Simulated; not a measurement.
# Co4Ti2Gd4, PBE +U: a self-consistent calculation at fixed positions

Program: an electronic-structure code (development build), plane waves with its own PAW datasets. The cell is a known structure type with other elements put in, at an estimated volume. It was generated, and needn't be a real material.

## Input

Lengths are in Å, energies in eV and positions fractional. Keys for the starting density, mixing and convergence are left out.

```yaml
crystal:
  lattice:
    - [0.0, 5.5683834, 0.0]
    - [4.14957899, 0.0, 0.0]
    - [-4.14957798, 0.0, 8.63585134]
  atoms:
    - { symbol: Co, position: [0.2242, 0.5, 0.5] }
    - { symbol: Co, position: [0.7242, 0.5, 0.0] }
    - { symbol: Co, position: [0.2758, 0.5, 0.0] }
    - { symbol: Co, position: [0.7758, 0.5, 0.5] }
    - { symbol: Ti, position: [0.0, 0.0, 0.0] }
    - { symbol: Ti, position: [0.5, 0.0, 0.5] }
    - { symbol: Gd, position: [0.0, 0.79613, 0.29613] }
    - { symbol: Gd, position: [0.5, 0.79613, 0.79613] }
    - { symbol: Gd, position: [0.0, 0.20387, 0.70387] }
    - { symbol: Gd, position: [0.5, 0.20387, 0.20387] }
kpoints:
  mp_grid: { grid: [3, 5, 2], shift: [0.5, 0.5, 0.5] }
magnetization:
  spin_polarized: true
scf:
  occupations: { method: fermi_dirac }
hamiltonian:
  pseudopotentials: { kind: paw }
  xc: pbe
  hubbard:
    projectors: all-electron-ortho-atomic
    sites:
      - { species: Co, l: d, u_eff: 3.64 }
      - { species: Gd, l: f, u_eff: 6.78 }
      - { species: Ti, l: d, u_eff: 1.39 }
basis:
  ecutwfc: 420
```

## Result

- Free energy: -62821.3703 eV per cell, -6282.1370 eV per atom (its zero depends on the PAW datasets)
- Energy extrapolated to zero smearing: -62821.2228 eV per cell
- Valence electrons: 164
- k-points at the start of the run: 15 (the crystal's symmetry wasn't imposed)
- Spin: collinear
- Total spin moment of the cell: about -30.2 μB

Electrons near each atom are the smooth valence density's integral over a sphere (radii in Å: Co 1.39, Ti 1.40, Gd 1.40). The spheres may overlap, only waves up to 11 Å⁻¹ are summed, and the values aren't ionic charges. The spin moments are the program's own, from other spheres that don't overlap.

| Atom | Electrons | Spin moment, μB |
|---|---|---|
| Co 1 | 16.61 | 1.61 |
| Co 2 | 16.61 | 1.61 |
| Co 3 | 16.61 | 1.61 |
| Co 4 | 16.61 | 1.61 |
| Ti 5 | 10.92 | -1.44 |
| Ti 6 | 10.92 | -1.44 |
| Gd 7 | 15.78 | -7.40 |
| Gd 8 | 15.78 | -7.40 |
| Gd 9 | 15.78 | -7.40 |
| Gd 10 | 15.78 | -7.40 |

Long-wave Fourier components of the smooth valence density, as its integral over the cell times exp(-iG·r), in electrons:

| h k l | d, Å | Re | Im |
|---|---|---|---|
| 1 0 1 | 4.680 | -6.43 | 0.00 |
| 1 0 -1 | 4.680 | -6.40 | 0.00 |
| 0 0 2 | 4.318 | 32.0 | 0.00 |
| 0 1 0 | 3.740 | -24.6 | 0.00 |
| 0 1 -2 | 3.740 | -24.6 | 0.00 |
| 1 1 -1 | 3.327 | -20.9 | 0.00 |
| 1 -1 1 | 3.327 | -20.9 | 0.00 |
| 2 0 0 | 2.784 | 6.56 | 0.00 |
| 1 1 1 | 2.636 | 51.2 | 0.00 |
| 1 -1 -1 | 2.636 | 51.3 | 0.00 |
| 1 1 -3 | 2.636 | 51.3 | 0.00 |
| 1 -1 3 | 2.636 | 51.2 | 0.00 |
| 1 0 3 | 2.557 | 32.5 | 0.00 |
| 1 0 -3 | 2.557 | 32.5 | 0.00 |

This state isn't known to be the ground state.
